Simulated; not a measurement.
# Dy4Pt4Si4, a composed functional: a self-consistent calculation at fixed positions

Program: an electronic-structure code (development build), plane waves with its own PAW datasets. The cell is a slab in vacuum. It was generated, and needn't be a real material.

## Input

Lengths are in Å, energies in eV and positions fractional. Keys for the starting density, mixing and convergence are left out.

```yaml
crystal:
  lattice:
    - [4.228562, 0.0, 0.0]
    - [0.026409, 7.420178, 0.0]
    - [0.0, 0.0, 22.58338186]
  atoms:
    - { symbol: Dy, position: [0.312408, 0.682332, 0.4774018] }
    - { symbol: Dy, position: [0.751994, 0.189486, 0.62361705] }
    - { symbol: Dy, position: [0.364392, 0.817827, 0.61604222] }
    - { symbol: Dy, position: [0.743605, 0.276584, 0.47393822] }
    - { symbol: Pt, position: [0.26155, 0.075566, 0.52547456] }
    - { symbol: Pt, position: [0.778197, 0.5839, 0.57442598] }
    - { symbol: Pt, position: [0.265082, 0.408795, 0.37638296] }
    - { symbol: Pt, position: [0.753812, 0.929482, 0.41557907] }
    - { symbol: Si, position: [0.222733, 0.425128, 0.5480983] }
    - { symbol: Si, position: [0.717951, 0.950609, 0.53184905] }
    - { symbol: Si, position: [0.310061, 0.077299, 0.40018042] }
    - { symbol: Si, position: [0.780091, 0.552911, 0.38324031] }
kpoints:
  mp_grid: { grid: [4, 3, 1], shift: [0.0, 0.5, 0.0] }
magnetization:
  spin_polarized: false
scf:
  occupations: { method: cold, width: 0.1018 }
  lower_state_search: "off"
hamiltonian:
  pseudopotentials: { kind: paw }
  xc: { exchange: { slater: 0.13, pbe: 0.87 }, correlation: vwn5 }
efield:
  axis: 3
  dipole_correction: true
basis:
  ecutwfc: 420
```

## Result

- Free energy: -95416.3284 eV per cell, -7951.3607 eV per atom (its zero depends on the PAW datasets)
- Energy extrapolated to zero smearing: -95416.2930 eV per cell
- Valence electrons: 168
- k-points at the start of the run: 7
- Spin: not polarised

Electrons near each atom are the smooth valence density's integral over a sphere (radii in Å: Dy 1.40, Pt 1.40, Si 1.40). The spheres may overlap, only waves up to 11 Å⁻¹ are summed, and the values aren't ionic charges.

| Atom | Electrons |
|---|---|
| Dy 1 | 18.08 |
| Dy 2 | 17.97 |
| Dy 3 | 18.13 |
| Dy 4 | 18.16 |
| Pt 5 | 17.45 |
| Pt 6 | 17.18 |
| Pt 7 | 17.08 |
| Pt 8 | 17.16 |
| Si 9 | 3.73 |
| Si 10 | 4.16 |
| Si 11 | 3.57 |
| Si 12 | 3.41 |

Long-wave Fourier components of the smooth valence density, as the integral over the cell of the density times exp(-iG·r), in electrons:

| h k l | d, Å | Re | Im |
|---|---|---|---|
| 0 0 1 | 22.583 | -143 | 7.34 |
| 0 0 2 | 11.292 | 82.5 | -10.1 |
| 0 0 3 | 7.528 | -17.3 | 6.36 |
| 0 1 0 | 7.420 | 5.16 | -3.69 |
| 0 1 1 | 7.049 | -9.90 | 11.5 |
| 0 1 -1 | 7.049 | -0.01 | -7.28 |
| 0 1 2 | 6.201 | 11.7 | -9.91 |
| 0 1 -2 | 6.201 | -3.30 | 11.6 |
| 0 0 4 | 5.646 | -23.5 | 2.07 |
| 0 1 3 | 5.285 | -9.07 | 1.00 |
| 0 1 -3 | 5.285 | 3.84 | -4.18 |
| 0 0 5 | 4.517 | 29.0 | -11.3 |
| 0 1 4 | 4.493 | 3.00 | 6.68 |
| 0 1 -4 | 4.493 | -2.05 | -11.1 |

This state isn't known to be the ground state. Spin polarisation was switched off, and a magnetic state may lie much lower.
